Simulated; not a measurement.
# YGa2, PBE: a self-consistent calculation at fixed positions

Program: an electronic-structure code (development build), plane waves with its own PAW datasets. The cell is a known structure type with other elements put in, at an estimated volume. It was generated, and needn't be a real material.

## Input

Lengths are in Å, energies in eV and positions fractional. Keys for the starting density, mixing and convergence are left out.

```yaml
crystal:
  lattice:
    - [4.2817, 0.0, 0.0]
    - [-2.14085, 3.708065, 0.0]
    - [0.0, 0.0, 4.121456]
  atoms:
    - { symbol: "Y", position: [0.0, 0.0, 0.0] }
    - { symbol: Ga, position: [0.3333, 0.6667, 0.5] }
    - { symbol: Ga, position: [0.6666, 0.3333, 0.5] }
kpoints:
  mp_grid: { grid: [5, 5, 5], shift: [0.0, 0.0, 0.5] }
magnetization:
  spin_polarized: false
scf:
  occupations: { method: fermi_dirac }
  lower_state_search: "off"
hamiltonian:
  pseudopotentials: { kind: paw }
  xc: pbe
basis:
  ecutwfc: 420
```

## Result

- Free energy: -11416.7206 eV per cell, -3805.5735 eV per atom (its zero depends on the PAW datasets)
- Energy extrapolated to zero smearing: -11416.7033 eV per cell
- Valence electrons: 37
- k-points at the start of the run: 27
- Spin: not polarised

Electrons near each atom are the smooth valence density's integral over a sphere (radii in Å: Y 1.40, Ga 1.40). The spheres may overlap, only waves up to 11 Å⁻¹ are summed, and the values aren't ionic charges.

| Atom | Electrons |
|---|---|
| Y 1 | 8.79 |
| Ga 2 | 12.23 |
| Ga 3 | 12.23 |

Long-wave Fourier components of the smooth valence density, as its integral over the cell times exp(-iG·r), in electrons:

| h k l | d, Å | Re | Im |
|---|---|---|---|
| 0 0 1 | 4.122 | -13.9 | 0.00 |
| 0 1 0 | 3.708 | -3.69 | 0.00 |
| 1 0 0 | 3.708 | -3.69 | 0.00 |
| 1 -1 0 | 3.708 | -3.69 | 0.00 |
| 0 1 1 | 2.757 | 13.3 | 0.00 |
| 0 1 -1 | 2.757 | 13.3 | 0.00 |
| 1 0 1 | 2.757 | 13.3 | 0.00 |
| 1 0 -1 | 2.757 | 13.3 | 0.00 |
| 1 -1 1 | 2.757 | 13.3 | 0.00 |
| 1 -1 -1 | 2.757 | 13.3 | 0.00 |
| 1 1 0 | 2.141 | 17.7 | 0.00 |
| 1 -2 0 | 2.141 | 17.7 | 0.00 |
| 2 -1 0 | 2.141 | 17.7 | 0.01 |
| 0 0 2 | 2.061 | 17.1 | 0.00 |

This state isn't known to be the ground state.
